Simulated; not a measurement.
# IrO6Ba2Sr, r2SCAN: a self-consistent calculation at fixed positions

Program: an electronic-structure code (development build), plane waves with its own PAW datasets. The cell matches entry 4030607 of the Crystallography Open Database, at 1.011 times its volume per atom.

## Input

Lengths are in Å, energies in eV and positions fractional. Keys for the starting density, mixing and convergence are left out.

```yaml
crystal:
  lattice:
    - [6.0474752, 0.0, 0.0]
    - [2.97975414, 5.26241756, 0.0]
    - [2.97975414, 1.73704566, 4.96746137]
  atoms:
    - { symbol: Ir, position: [0.5, 0.5, 0.5] }
    - { symbol: O, position: [0.7222, 0.7222, 0.2747] }
    - { symbol: O, position: [0.2747, 0.7222, 0.7222] }
    - { symbol: O, position: [0.7222, 0.2747, 0.7222] }
    - { symbol: O, position: [0.2778, 0.2778, 0.7253] }
    - { symbol: O, position: [0.2778, 0.7253, 0.2778] }
    - { symbol: O, position: [0.7253, 0.2778, 0.2778] }
    - { symbol: Ba, position: [0.2505, 0.2505, 0.2505] }
    - { symbol: Ba, position: [0.7495, 0.7495, 0.7495] }
    - { symbol: Sr, position: [0.0, 0.0, 0.0] }
kpoints:
  mp_grid: { grid: [4, 4, 4], shift: [0.5, 0.5, 0.5] }
magnetization:
  spin_polarized: false
scf:
  occupations: { method: fermi_dirac }
  lower_state_search: "off"
hamiltonian:
  pseudopotentials: { kind: paw }
  xc: r2scan
basis:
  ecutwfc: 500
```

## Result

- Free energy: -30851.1542 eV per cell, -3085.1154 eV per atom (its zero depends on the PAW datasets)
- Energy extrapolated to zero smearing: -30851.0198 eV per cell
- Valence electrons: 83
- k-points at the start of the run: 10
- Spin: not polarised

Electrons near each atom are the smooth valence density's integral over a sphere (radii in Å: Ir 1.40, O 0.95, Ba 1.40, Sr 1.40). The spheres may overlap, only waves up to 11 Å⁻¹ are summed, and the values aren't ionic charges.

| Atom | Electrons |
|---|---|
| Ir 1 | 17.08 |
| O 2 | 5.72 |
| O 3 | 5.72 |
| O 4 | 5.72 |
| O 5 | 5.72 |
| O 6 | 5.72 |
| O 7 | 5.72 |
| Ba 8 | 7.30 |
| Ba 9 | 7.30 |
| Sr 10 | 8.28 |

Long-wave Fourier components of the smooth valence density, as its integral over the cell times exp(-iG·r), in electrons:

| h k l | d, Å | Re | Im |
|---|---|---|---|
| 0 0 1 | 4.968 | -11.8 | 0.00 |
| 1 0 0 | 4.968 | -11.8 | 0.00 |
| 0 1 0 | 4.968 | -11.8 | 0.00 |
| 1 1 1 | 4.920 | -12.4 | 0.00 |
| 1 1 0 | 4.292 | 19.2 | 0.00 |
| 0 1 1 | 4.292 | 19.2 | 0.00 |
| 1 0 1 | 4.292 | 19.2 | 0.00 |
| 0 1 -1 | 3.046 | 13.3 | 0.00 |
| 1 0 -1 | 3.046 | 13.3 | 0.00 |
| 1 -1 0 | 3.046 | 13.3 | 0.00 |
| 1 1 2 | 3.024 | 13.4 | 0.00 |
| 1 2 1 | 3.024 | 13.4 | 0.00 |
| 2 1 1 | 3.024 | 13.4 | 0.00 |
| 1 1 -1 | 2.596 | -3.01 | 0.00 |

This state isn't known to be the ground state.
